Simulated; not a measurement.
# HCa2N2, PBE: a self-consistent calculation at fixed positions

Program: an electronic-structure code (development build), plane waves with its own PAW datasets. The cell is a known structure type with other elements put in, at an estimated volume. It was generated, and needn't be a real material.

## Input

Lengths are in Å, energies in eV and positions fractional. Keys for the starting density, mixing and convergence are left out.

```yaml
crystal:
  lattice:
    - [0.0, 3.460689, 0.0]
    - [3.460689, 0.0, 0.0]
    - [1.730344, 1.730344, -6.112242]
  atoms:
    - { symbol: H, position: [0.0, 0.0, 0.0] }
    - { symbol: Ca, position: [0.336, 0.336, 0.328] }
    - { symbol: Ca, position: [0.664, 0.664, 0.672] }
    - { symbol: "N", position: [0.1455, 0.1455, 0.709] }
    - { symbol: "N", position: [0.8545, 0.8545, 0.291] }
kpoints:
  mp_grid: { grid: [5, 5, 3], shift: [0.0, 0.0, 0.0] }
magnetization:
  spin_polarized: false
scf:
  occupations: { method: gaussian, width: 0.0302 }
  lower_state_search: "off"
hamiltonian:
  pseudopotentials: { kind: paw }
  xc: pbe
basis:
  ecutwfc: 420
```

## Result

- Free energy: -4418.0039 eV per cell, -883.6008 eV per atom (its zero depends on the PAW datasets)
- Energy extrapolated to zero smearing: -4418.0019 eV per cell
- Valence electrons: 31
- k-points at the start of the run: 24
- Spin: not polarised

Electrons near each atom are the smooth valence density's integral over a sphere (radii in Å: H 0.66, Ca 1.40, N 1.02). The spheres may overlap, only waves up to 11 Å⁻¹ are summed, and the values aren't ionic charges.

| Atom | Electrons |
|---|---|
| H 1 | 0.45 |
| Ca 2 | 8.69 |
| Ca 3 | 8.69 |
| N 4 | 4.64 |
| N 5 | 4.64 |

Long-wave Fourier components of the smooth valence density, as its integral over the cell times exp(-iG·r), in electrons:

| h k l | d, Å | Re | Im |
|---|---|---|---|
| 0 0 1 | 6.112 | -9.49 | 0.00 |
| 0 1 1 | 3.330 | -1.01 | 0.00 |
| 1 0 1 | 3.330 | -1.01 | 0.00 |
| 0 1 0 | 3.330 | -1.01 | 0.00 |
| 1 0 0 | 3.330 | -1.01 | 0.00 |
| 0 0 2 | 3.056 | -12.1 | 0.00 |
| 0 1 2 | 2.638 | 5.02 | 0.00 |
| 0 1 -1 | 2.638 | 5.02 | 0.00 |
| 1 0 2 | 2.638 | 5.02 | 0.00 |
| 1 0 -1 | 2.638 | 5.02 | 0.00 |
| 1 1 1 | 2.447 | 15.2 | 0.00 |
| 1 -1 0 | 2.447 | 15.2 | 0.00 |
| 1 1 0 | 2.272 | -4.98 | 0.00 |
| 1 1 2 | 2.272 | -4.98 | 0.00 |

This state isn't known to be the ground state.
